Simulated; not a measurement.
# Be2Ge6La2, PBE: a self-consistent calculation at fixed positions

Program: an electronic-structure code (development build), plane waves with its own PAW datasets. The cell is a known structure type with other elements put in, at an estimated volume. It was generated, and needn't be a real material.

## Input

Lengths are in Å, energies in eV and positions fractional. Keys for the starting density, mixing and convergence are left out.

```yaml
crystal:
  lattice:
    - [3.071705, 1.773447, 4.944815]
    - [-3.071705, 1.773447, 4.944815]
    - [0.0, -3.546905, 4.944815]
  atoms:
    - { symbol: Be, position: [0.0, 0.0, 0.0] }
    - { symbol: Be, position: [0.5, 0.5, 0.5] }
    - { symbol: Ge, position: [0.7435, 0.7565, 0.25] }
    - { symbol: Ge, position: [0.25, 0.7435, 0.7565] }
    - { symbol: Ge, position: [0.7565, 0.25, 0.7435] }
    - { symbol: Ge, position: [0.2565, 0.2435, 0.75] }
    - { symbol: Ge, position: [0.75, 0.2565, 0.2435] }
    - { symbol: Ge, position: [0.2435, 0.75, 0.2565] }
    - { symbol: La, position: [0.25, 0.25, 0.25] }
    - { symbol: La, position: [0.75, 0.75, 0.75] }
kpoints:
  mp_grid: { grid: [4, 4, 4], shift: [0.0, 0.0, 0.0] }
magnetization:
  spin_polarized: false
scf:
  occupations: { method: gaussian, width: 0.1215 }
  lower_state_search: "off"
hamiltonian:
  pseudopotentials: { kind: paw }
  xc: pbe
basis:
  ecutwfc: 420
```

## Result

- Free energy: -38454.7187 eV per cell, -3845.4719 eV per atom (its zero depends on the PAW datasets)
- Energy extrapolated to zero smearing: -38454.7041 eV per cell
- Valence electrons: 110
- k-points at the start of the run: 13
- Spin: not polarised

Electrons near each atom are the smooth valence density's integral over a sphere (radii in Å: Be 1.31, Ge 1.40, La 1.40). The spheres may overlap, only waves up to 11 Å⁻¹ are summed, and the values aren't ionic charges.

| Atom | Electrons |
|---|---|
| Be 1 | 2.87 |
| Be 2 | 2.87 |
| Ge 3 | 13.20 |
| Ge 4 | 13.20 |
| Ge 5 | 13.20 |
| Ge 6 | 13.20 |
| Ge 7 | 13.20 |
| Ge 8 | 13.20 |
| La 9 | 8.44 |
| La 10 | 8.44 |

Long-wave Fourier components of the smooth valence density, as its integral over the cell times exp(-iG·r), in electrons:

| h k l | d, Å | Re | Im |
|---|---|---|---|
| 0 1 1 | 4.323 | 12.2 | 0.00 |
| 1 1 0 | 4.323 | 12.2 | 0.00 |
| 1 0 1 | 4.323 | 12.2 | 0.00 |
| 0 1 -1 | 3.072 | -9.99 | 0.00 |
| 1 0 -1 | 3.072 | -9.99 | 0.00 |
| 1 -1 0 | 3.072 | -9.99 | 0.00 |
| 1 2 1 | 3.042 | -10.0 | 0.00 |
| 1 1 2 | 3.042 | -10.0 | 0.00 |
| 2 1 1 | 3.042 | -10.0 | 0.00 |
| 1 2 0 | 2.609 | -2.91 | 0.00 |
| 0 1 2 | 2.609 | -2.91 | 0.00 |
| 0 2 1 | 2.609 | 2.91 | 0.00 |
| 1 0 2 | 2.609 | 2.91 | 0.00 |
| 2 0 1 | 2.609 | -2.91 | 0.00 |

This state isn't known to be the ground state.
